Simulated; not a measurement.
# Sr2Tb2Ag2Te6, PBE: a self-consistent calculation at fixed positions

Program: an electronic-structure code (development build), plane waves with its own PAW datasets. The cell is a known structure type with other elements put in, then strained and with its atoms displaced. It was generated, and needn't be a real material.

## Input

Lengths are in Å, energies in eV and positions fractional. Keys for the starting density, mixing and convergence are left out.

```yaml
crystal:
  lattice:
    - [4.441556, -0.00334, 0.020081]
    - [2.226319, -7.400532, 0.019916]
    - [-0.050842, 0.015072, -11.382903]
  atoms:
    - { symbol: Sr, position: [0.778424, 0.503266, 0.753076] }
    - { symbol: Sr, position: [0.244013, 0.524618, 0.265221] }
    - { symbol: Tb, position: [0.000105, 0.999749, 0.996687] }
    - { symbol: Tb, position: [0.985699, 0.000486, 0.511171] }
    - { symbol: Ag, position: [0.491642, 0.043495, 0.749298] }
    - { symbol: Ag, position: [0.504598, 0.930457, 0.248943] }
    - { symbol: Te, position: [0.382, 0.24587, 0.930907] }
    - { symbol: Te, position: [0.675113, 0.69871, 0.451895] }
    - { symbol: Te, position: [0.615975, 0.709135, 0.046665] }
    - { symbol: Te, position: [0.329297, 0.265345, 0.569914] }
    - { symbol: Te, position: [0.091635, 0.864115, 0.764764] }
    - { symbol: Te, position: [0.917238, 0.16737, 0.250627] }
kpoints:
  mp_grid: { grid: [4, 3, 2], shift: [0.0, 0.0, 0.0] }
magnetization:
  spin_polarized: false
scf:
  occupations: { method: fermi_dirac }
  lower_state_search: "off"
hamiltonian:
  pseudopotentials: { kind: paw }
  xc: pbe
basis:
  ecutwfc: 420
```

## Result

- Free energy: -84039.6717 eV per cell, -7003.3060 eV per atom (its zero depends on the PAW datasets)
- Energy extrapolated to zero smearing: -84038.8148 eV per cell
- Valence electrons: 192
- k-points at the start of the run: 14
- Spin: not polarised

Electrons near each atom are the smooth valence density's integral over a sphere (radii in Å: Sr 1.40, Tb 1.40, Ag 1.40, Te 1.40). The spheres may overlap, only waves up to 11 Å⁻¹ are summed, and the values aren't ionic charges.

| Atom | Electrons |
|---|---|
| Sr 1 | 7.95 |
| Sr 2 | 7.96 |
| Tb 3 | 16.92 |
| Tb 4 | 16.83 |
| Ag 5 | 18.38 |
| Ag 6 | 18.05 |
| Te 7 | 14.27 |
| Te 8 | 14.18 |
| Te 9 | 14.16 |
| Te 10 | 14.25 |
| Te 11 | 14.36 |
| Te 12 | 14.19 |

Long-wave Fourier components of the smooth valence density, as its integral over the cell times exp(-iG·r), in electrons:

| h k l | d, Å | Re | Im |
|---|---|---|---|
| 0 0 1 | 11.383 | 0.82 | 5.57 |
| 0 1 0 | 7.399 | 57.9 | 1.34 |
| 0 1 -1 | 6.211 | -6.09 | -5.20 |
| 0 1 1 | 6.196 | 13.8 | 7.70 |
| 0 0 2 | 5.691 | -3.40 | 2.51 |
| 0 1 -2 | 4.517 | -5.55 | 2.86 |
| 0 1 2 | 4.505 | -9.34 | 0.75 |
| 1 1 0 | 4.256 | -11.1 | -8.10 |
| 1 0 0 | 4.252 | -9.07 | 0.30 |
| 1 1 -1 | 3.998 | 23.4 | 1.98 |
| 1 0 -1 | 3.994 | -19.4 | -1.46 |
| 1 1 1 | 3.974 | -13.1 | -5.80 |
| 1 0 1 | 3.973 | 9.20 | -1.62 |
| 0 0 3 | 3.794 | -0.99 | 8.20 |

This state isn't known to be the ground state.
